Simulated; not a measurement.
# Zr2Ti2As2, a composed functional: a self-consistent calculation at fixed positions

Program: an electronic-structure code (development build), plane waves with its own PAW datasets. The cell is strained, with displaced atoms. It was generated, and needn't be a real material.

## Input

Lengths are in Å, energies in eV and positions fractional. Keys for the starting density, mixing and convergence are left out.

```yaml
crystal:
  lattice:
    - [-0.007558, 3.61497, 0.018366]
    - [3.668726, -0.007558, 0.010507]
    - [1.810081, 1.767867, -7.110554]
  atoms:
    - { symbol: Zr, position: [0.302952, 0.346319, 0.365622] }
    - { symbol: Zr, position: [0.719939, 0.688412, 0.621448] }
    - { symbol: Ti, position: [0.489959, 0.046064, 0.996022] }
    - { symbol: Ti, position: [0.979676, 0.493679, 0.001102] }
    - { symbol: As, position: [0.105017, 0.069981, 0.746363] }
    - { symbol: As, position: [0.870603, 0.86487, 0.275617] }
kpoints:
  mp_grid: { grid: [5, 5, 3], shift: [0.0, 0.0, 0.0] }
magnetization:
  spin_polarized: false
scf:
  occupations: { method: fermi_dirac }
  lower_state_search: "off"
hamiltonian:
  pseudopotentials: { kind: paw }
  xc: { exchange: { rpw86: 0.27, pbe: 0.73 }, correlation: pbe }
basis:
  ecutwfc: 420
```

## Result

- Free energy: -23133.0148 eV per cell, -3855.5025 eV per atom (its zero depends on the PAW datasets)
- Energy extrapolated to zero smearing: -23132.9564 eV per cell
- Valence electrons: 78
- k-points at the start of the run: 38
- Spin: not polarised

Electrons near each atom are the smooth valence density's integral over a sphere (radii in Å: Zr 1.40, Ti 1.40, As 1.40). The spheres may overlap, only waves up to 11 Å⁻¹ are summed, and the values aren't ionic charges.

| Atom | Electrons |
|---|---|
| Zr 1 | 10.37 |
| Zr 2 | 10.42 |
| Ti 3 | 11.41 |
| Ti 4 | 11.42 |
| As 5 | 14.73 |
| As 6 | 14.76 |

Long-wave Fourier components of the smooth valence density, as its integral over the cell times exp(-iG·r), in electrons:

| h k l | d, Å | Re | Im |
|---|---|---|---|
| 0 0 1 | 7.125 | 4.74 | -0.21 |
| 0 0 2 | 3.562 | -5.47 | 3.29 |
| 0 1 0 | 3.558 | 10.3 | 1.70 |
| 0 1 1 | 3.548 | 6.90 | -0.55 |
| 1 0 0 | 3.512 | 12.7 | 2.06 |
| 1 0 1 | 3.495 | 5.86 | 0.59 |
| 0 1 -1 | 2.912 | -2.23 | -7.84 |
| 0 1 2 | 2.895 | -7.66 | -3.34 |
| 1 0 -1 | 2.891 | -4.56 | -2.57 |
| 1 0 2 | 2.863 | -5.72 | 1.13 |
| 1 -1 0 | 2.580 | 15.0 | -4.73 |
| 1 1 1 | 2.570 | 14.0 | 2.54 |
| 1 -1 -1 | 2.429 | -22.4 | -2.30 |
| 1 1 0 | 2.426 | -15.0 | 2.42 |

This state isn't known to be the ground state.
